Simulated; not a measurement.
# O4Na2Cu2, r2SCAN +U: a self-consistent calculation at fixed positions

Program: an electronic-structure code (development build), plane waves with its own PAW datasets. The cell matches entry 1527508 of the Crystallography Open Database, at 0.990 times its volume per atom. It carries a charge of -1 e.

## Input

Lengths are in Å, energies in eV and positions fractional. Keys for the starting density, mixing and convergence are left out.

```yaml
crystal:
  lattice:
    - [5.47757203, 0.0, 0.0]
    - [-4.10853781, 5.22852987, 0.0]
    - [-1.37086804, -0.03345744, 3.16619809]
  atoms:
    - { symbol: O, position: [0.4025, 0.23, 0.92], spin: 0.0 }
    - { symbol: O, position: [0.9025, 0.23, 0.92], spin: 0.0 }
    - { symbol: O, position: [0.0975, 0.77, 0.08], spin: 0.0 }
    - { symbol: O, position: [0.5975, 0.77, 0.08], spin: 0.0 }
    - { symbol: Na, position: [0.25, 0.5, 0.5], spin: 0.0 }
    - { symbol: Na, position: [0.75, 0.5, 0.5], spin: 0.0 }
    - { symbol: Cu, position: [0.0, 0.0, 0.0], spin: 1.0 }
    - { symbol: Cu, position: [0.5, 0.0, 0.0], spin: 1.0 }
kpoints:
  mp_grid: { grid: [5, 4, 6], shift: [0.0, 0.0, 0.0] }
magnetization:
  spin_polarized: true
scf:
  occupations: { method: fermi_dirac }
hamiltonian:
  pseudopotentials: { kind: paw }
  xc: r2scan
  hubbard:
    projectors: all-electron-ortho-atomic
    sites: [{ species: Cu, l: d, u_eff: 2.53 }]
total_charge: -1
basis:
  ecutwfc: 500
```

## Result

- Free energy: -18503.8569 eV per cell, -2312.9821 eV per atom (its zero depends on the PAW datasets)
- Energy extrapolated to zero smearing: -18503.8264 eV per cell
- Valence electrons: 81
- k-points at the start of the run: 62
- Spin: collinear
- Total spin moment of the cell: about 1.0 μB

Electrons near each atom are the smooth valence density's integral over a sphere (radii in Å: O 0.95, Na 1.40, Cu 1.40). The spheres may overlap, only waves up to 11 Å⁻¹ are summed, and the values aren't ionic charges. The spin moments are the program's own, from other spheres that don't overlap.

| Atom | Electrons | Spin moment, μB |
|---|---|---|
| O 1 | 5.75 | 0.05 |
| O 2 | 5.75 | 0.05 |
| O 3 | 5.75 | 0.05 |
| O 4 | 5.75 | 0.05 |
| Na 5 | 8.54 | 0.00 |
| Na 6 | 8.54 | 0.00 |
| Cu 7 | 19.92 | 0.38 |
| Cu 8 | 19.92 | 0.38 |

Long-wave Fourier components of the smooth valence density, as the integral over the cell of the density times exp(-iG·r), in electrons:

| h k l | d, Å | Re | Im |
|---|---|---|---|
| 0 1 0 | 5.228 | 21.1 | 0.00 |
| 0 0 1 | 3.166 | 32.3 | 0.00 |
| 0 1 -1 | 2.721 | 34.0 | 0.00 |
| 0 1 1 | 2.696 | 49.8 | 0.00 |
| 0 2 0 | 2.614 | 23.6 | 0.00 |
| 2 -1 -1 | 2.447 | 5.25 | 0.00 |
| 2 -2 0 | 2.446 | 5.25 | 0.00 |
| 2 -2 -1 | 2.442 | 24.5 | 0.00 |
| 2 -1 0 | 2.441 | 24.4 | 0.00 |
| 2 0 -1 | 2.043 | 43.6 | 0.00 |
| 2 -3 0 | 2.043 | 43.6 | 0.00 |
| 2 -3 -1 | 2.035 | 16.6 | 0.00 |
| 2 0 0 | 2.034 | 16.6 | 0.00 |
| 0 2 -1 | 2.026 | 0.41 | 0.00 |

This state isn't known to be the ground state.
